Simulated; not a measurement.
# Y2P2O8, r2SCAN: a self-consistent calculation at fixed positions

Program: an electronic-structure code (development build), plane waves with its own PAW datasets. The cell is a known structure type with other elements put in, at an estimated volume. It was generated, and needn't be a real material.

## Input

Lengths are in Å, energies in eV and positions fractional. Keys for the starting density, mixing and convergence are left out.

```yaml
crystal:
  lattice:
    - [-3.433983, 3.433983, 3.124476]
    - [3.433983, -3.433983, 3.124476]
    - [3.433983, 3.433983, -3.124476]
  atoms:
    - { symbol: "Y", position: [0.0, 0.0, 0.0] }
    - { symbol: "Y", position: [0.75, 0.25, 0.5] }
    - { symbol: P, position: [0.5, 0.5, 0.0] }
    - { symbol: P, position: [0.25, 0.75, 0.5] }
    - { symbol: O, position: [0.477, 0.301, 0.176] }
    - { symbol: O, position: [0.051, 0.375, 0.324] }
    - { symbol: O, position: [0.125, 0.301, 0.824] }
    - { symbol: O, position: [0.051, 0.727, 0.676] }
    - { symbol: O, position: [0.273, 0.949, 0.324] }
    - { symbol: O, position: [0.699, 0.523, 0.824] }
    - { symbol: O, position: [0.625, 0.949, 0.676] }
    - { symbol: O, position: [0.699, 0.875, 0.176] }
kpoints:
  mp_grid: { grid: [4, 4, 4], shift: [0.0, 0.0, 0.0] }
magnetization:
  spin_polarized: false
scf:
  occupations: { method: fermi_dirac, width: 0.0168 }
  lower_state_search: "off"
hamiltonian:
  pseudopotentials: { kind: paw }
  xc: r2scan
total_charge: 1
basis:
  ecutwfc: 500
```

## Result

- Free energy: -13804.4292 eV per cell, -1150.3691 eV per atom (its zero depends on the PAW datasets)
- Energy extrapolated to zero smearing: -13804.4248 eV per cell
- Valence electrons: 79
- k-points at the start of the run: 13
- Spin: not polarised

Electrons near each atom are the smooth valence density's integral over a sphere (radii in Å: Y 1.40, P 1.39, O 0.95). The spheres may overlap, only waves up to 11 Å⁻¹ are summed, and the values aren't ionic charges.

| Atom | Electrons |
|---|---|
| Y 1 | 9.13 |
| Y 2 | 9.13 |
| P 3 | 6.35 |
| P 4 | 6.35 |
| O 5 | 5.73 |
| O 6 | 5.73 |
| O 7 | 5.73 |
| O 8 | 5.73 |
| O 9 | 5.73 |
| O 10 | 5.73 |
| O 11 | 5.73 |
| O 12 | 5.73 |

Long-wave Fourier components of the smooth valence density, as its integral over the cell times exp(-iG·r), in electrons:

| h k l | d, Å | Re | Im |
|---|---|---|---|
| 0 1 0 | 4.622 | 5.47 | -5.47 |
| 0 1 -1 | 4.622 | 5.47 | 5.47 |
| 1 0 0 | 4.622 | 5.47 | 5.47 |
| 1 0 -1 | 4.622 | 5.47 | -5.47 |
| 1 -1 1 | 3.434 | 23.5 | 0.00 |
| 1 -1 -1 | 3.434 | 23.5 | 0.00 |
| 1 0 -2 | 2.756 | -4.33 | -4.33 |
| 2 -1 0 | 2.756 | -4.33 | 4.33 |
| 0 1 1 | 2.756 | -4.33 | -4.33 |
| 0 1 -2 | 2.756 | -4.33 | 4.33 |
| 1 0 1 | 2.756 | -4.33 | 4.33 |
| 1 -2 0 | 2.756 | -4.33 | 4.33 |
| 1 -2 1 | 2.756 | -4.33 | -4.33 |
| 2 -1 -1 | 2.756 | -4.33 | -4.33 |

This state isn't known to be the ground state.
